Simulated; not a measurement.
# Pr2Pt10, r2SCAN: a self-consistent calculation at fixed positions

Program: an electronic-structure code (development build), plane waves with its own PAW datasets. The cell is a slab in vacuum. It was generated, and needn't be a real material.

## Input

Lengths are in Å, energies in eV and positions fractional. Keys for the starting density, mixing and convergence are left out.

```yaml
crystal:
  lattice:
    - [5.442788, 0.0, 0.0]
    - [-0.142446, -4.42321, 0.0]
    - [0.0, 0.0, 19.470828]
  atoms:
    - { symbol: Pr, position: [0.101385, 0.964603, 0.048802] }
    - { symbol: Pr, position: [0.604095, 0.06145, 0.28895] }
    - { symbol: Pt, position: [0.865405, 0.510464, 0.163379] }
    - { symbol: Pt, position: [0.383336, 0.54344, 0.420521] }
    - { symbol: Pt, position: [0.561629, 0.508038, 0.037763] }
    - { symbol: Pt, position: [0.066038, 0.53524, 0.285841] }
    - { symbol: Pt, position: [0.377384, 0.532442, 0.166173] }
    - { symbol: Pt, position: [0.843589, 0.547924, 0.410882] }
    - { symbol: Pt, position: [0.598617, 0.030432, 0.127272] }
    - { symbol: Pt, position: [0.086789, 0.084044, 0.365693] }
    - { symbol: Pt, position: [0.071397, 0.003096, 0.202331] }
    - { symbol: Pt, position: [0.587007, 0.045715, 0.447557] }
kpoints:
  mp_grid: { grid: [4, 4, 1], shift: [0.0, 0.5, 0.0] }
magnetization:
  spin_polarized: false
scf:
  occupations: { method: cold, width: 0.015 }
hamiltonian:
  pseudopotentials: { kind: paw }
  xc: r2scan
basis:
  ecutwfc: 500
```

## Result

- Free energy: -139264.0489 eV per cell, -11605.3374 eV per atom (its zero depends on the PAW datasets)
- Energy extrapolated to zero smearing: -139264.0486 eV per cell
- Valence electrons: 206
- k-points at the start of the run: 8
- Spin: not polarised

Electrons near each atom are the smooth valence density's integral over a sphere (radii in Å: Pr 1.40, Pt 1.40). The spheres may overlap, only waves up to 11 Å⁻¹ are summed, and the values aren't ionic charges.

| Atom | Electrons |
|---|---|
| Pr 1 | 10.28 |
| Pr 2 | 10.27 |
| Pt 3 | 17.17 |
| Pt 4 | 17.01 |
| Pt 5 | 16.84 |
| Pt 6 | 17.05 |
| Pt 7 | 17.06 |
| Pt 8 | 17.01 |
| Pt 9 | 17.08 |
| Pt 10 | 16.99 |
| Pt 11 | 17.12 |
| Pt 12 | 16.97 |

Long-wave Fourier components of the smooth valence density, as its integral over the cell times exp(-iG·r), in electrons:

| h k l | d, Å | Re | Im |
|---|---|---|---|
| 0 0 1 | 19.471 | -1.28 | -135 |
| 0 0 2 | 9.735 | -3.70 | -1.29 |
| 0 0 3 | 6.490 | -16.1 | -55.2 |
| 1 0 0 | 5.440 | -2.68 | 5.36 |
| 1 0 1 | 5.239 | -8.02 | -12.2 |
| 1 0 -1 | 5.239 | -4.80 | 14.3 |
| 0 0 4 | 4.868 | -25.4 | 35.3 |
| 1 0 2 | 4.749 | -30.3 | 25.4 |
| 1 0 -2 | 4.749 | -41.0 | 0.61 |
| 0 1 0 | 4.423 | -13.2 | 0.18 |
| 0 1 1 | 4.313 | -3.65 | 11.4 |
| 0 1 -1 | 4.313 | -2.04 | -3.24 |
| 1 0 3 | 4.169 | 28.5 | 19.9 |
| 1 0 -3 | 4.169 | 0.52 | -37.5 |

This state isn't known to be the ground state.
